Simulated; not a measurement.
# I2Rh2As2, BLYP +U: a self-consistent calculation at fixed positions

Program: an electronic-structure code (development build), plane waves with its own PAW datasets. The cell is a known structure type with other elements put in, then strained and with its atoms displaced. It was generated, and needn't be a real material.

## Input

Lengths are in Å, energies in eV and positions fractional. Keys for the starting density, mixing and convergence are left out.

```yaml
crystal:
  lattice:
    - [4.272267, 0.033978, 0.04265]
    - [0.033978, 4.283683, -0.017213]
    - [0.073707, -0.029747, 7.184189]
  atoms:
    - { symbol: I, position: [0.034731, 0.002075, 0.000456] }
    - { symbol: I, position: [0.556494, 0.597232, 0.027621] }
    - { symbol: Rh, position: [0.081944, 0.552766, 0.719975] }
    - { symbol: Rh, position: [0.516967, 0.938136, 0.29716] }
    - { symbol: As, position: [0.926702, 0.457773, 0.346879] }
    - { symbol: As, position: [0.544683, 0.035681, 0.620841] }
kpoints:
  mp_grid: { grid: [4, 4, 3], shift: [0.5, 0.0, 0.5] }
magnetization:
  spin_polarized: false
scf:
  occupations: { method: fermi_dirac }
  lower_state_search: "off"
hamiltonian:
  pseudopotentials: { kind: paw }
  xc: blyp
  hubbard:
    projectors: all-electron-ortho-atomic
    sites: [{ species: I, l: p, u_eff: 6.07 }]
basis:
  ecutwfc: 420
```

## Result

- Free energy: -37617.2532 eV per cell, -6269.5422 eV per atom (its zero depends on the PAW datasets)
- Energy extrapolated to zero smearing: -37617.1633 eV per cell
- Valence electrons: 98
- k-points at the start of the run: 24
- Spin: not polarised

Electrons near each atom are the smooth valence density's integral over a sphere (radii in Å: I 1.40, Rh 1.40, As 1.40). The spheres may overlap, only waves up to 11 Å⁻¹ are summed, and the values aren't ionic charges.

| Atom | Electrons |
|---|---|
| I 1 | 15.36 |
| I 2 | 15.47 |
| Rh 3 | 15.90 |
| Rh 4 | 16.31 |
| As 5 | 13.75 |
| As 6 | 13.83 |

Eigenvalues of the Hubbard occupation matrices (for one spin):

- I 1 5p: 0.81 0.82 0.88
- I 2 5p: 0.78 0.83 0.87

Long-wave Fourier components of the smooth valence density, as its integral over the cell times exp(-iG·r), in electrons:

| h k l | d, Å | Re | Im |
|---|---|---|---|
| 0 0 1 | 7.183 | 4.99 | -4.07 |
| 0 1 0 | 4.283 | 2.19 | 10.8 |
| 1 0 0 | 4.271 | -1.96 | 5.19 |
| 1 0 1 | 3.704 | 14.3 | 5.70 |
| 0 1 -1 | 3.692 | -1.64 | 12.2 |
| 0 1 1 | 3.665 | 0.39 | 3.42 |
| 1 0 -1 | 3.639 | -5.59 | -11.3 |
| 0 0 2 | 3.591 | -2.04 | -2.36 |
| 1 1 0 | 3.049 | -18.1 | -7.48 |
| 1 -1 0 | 3.001 | -19.9 | 6.25 |
| 1 1 1 | 2.815 | 9.12 | -8.46 |
| 1 1 -1 | 2.798 | 48.6 | -12.1 |
| 1 -1 1 | 2.789 | 36.4 | -2.41 |
| 1 0 2 | 2.777 | -5.09 | 14.5 |

This state isn't known to be the ground state.
